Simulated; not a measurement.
# CsIrBr3, PBE: a self-consistent calculation at fixed positions

Program: an electronic-structure code (development build), plane waves with its own PAW datasets. The cell is a known structure type with other elements put in, then strained and with its atoms displaced. It was generated, and needn't be a real material.

## Input

Lengths are in Å, energies in eV and positions fractional. Keys for the starting density, mixing and convergence are left out.

```yaml
crystal:
  lattice:
    - [5.272143, -0.010198, 0.021309]
    - [-0.010198, 5.281294, 0.006298]
    - [0.021309, 0.006298, 5.259063]
  atoms:
    - { symbol: Cs, position: [0.956719, 0.004567, 0.916723] }
    - { symbol: Ir, position: [0.544141, 0.481451, 0.517102] }
    - { symbol: Br, position: [0.011124, 0.475766, 0.496451] }
    - { symbol: Br, position: [0.43633, 0.045585, 0.574657] }
    - { symbol: Br, position: [0.423529, 0.526202, 0.005251] }
kpoints:
  mp_grid: { grid: [4, 4, 4], shift: [0.0, 0.0, 0.0] }
magnetization:
  spin_polarized: false
scf:
  occupations: { method: tetrahedron }
  lower_state_search: "off"
hamiltonian:
  pseudopotentials: { kind: paw }
  xc: pbe
basis:
  ecutwfc: 420
```

## Result

- Free energy: -25957.4958 eV per cell, -5191.4992 eV per atom (its zero depends on the PAW datasets)
- Valence electrons: 47
- k-points at the start of the run: 36
- Spin: not polarised

Electrons near each atom are the smooth valence density's integral over a sphere (radii in Å: Cs 1.40, Ir 1.40, Br 1.40). The spheres may overlap, only waves up to 11 Å⁻¹ are summed, and the values aren't ionic charges.

| Atom | Electrons |
|---|---|
| Cs 1 | 6.73 |
| Ir 2 | 15.79 |
| Br 3 | 6.16 |
| Br 4 | 6.20 |
| Br 5 | 6.06 |

Long-wave Fourier components of the smooth valence density, as its integral over the cell times exp(-iG·r), in electrons:

| h k l | d, Å | Re | Im |
|---|---|---|---|
| 0 1 0 | 5.281 | -13.2 | -3.25 |
| 1 0 0 | 5.272 | -12.0 | 0.64 |
| 0 0 1 | 5.259 | -13.4 | 6.62 |
| 1 0 1 | 3.738 | 10.3 | -3.18 |
| 1 -1 0 | 3.738 | 11.2 | -2.59 |
| 0 1 1 | 3.731 | 12.7 | 6.33 |
| 1 1 0 | 3.724 | 11.7 | -0.44 |
| 0 1 -1 | 3.722 | 11.3 | 0.72 |
| 1 0 -1 | 3.708 | 10.9 | -1.65 |
| 1 -1 1 | 3.053 | 1.41 | 8.91 |
| 1 1 1 | 3.050 | 0.91 | 4.91 |
| 1 -1 -1 | 3.041 | -0.36 | 5.98 |
| 1 1 -1 | 3.029 | 0.89 | 2.44 |
| 0 2 0 | 2.641 | 16.5 | 0.69 |

This state isn't known to be the ground state.
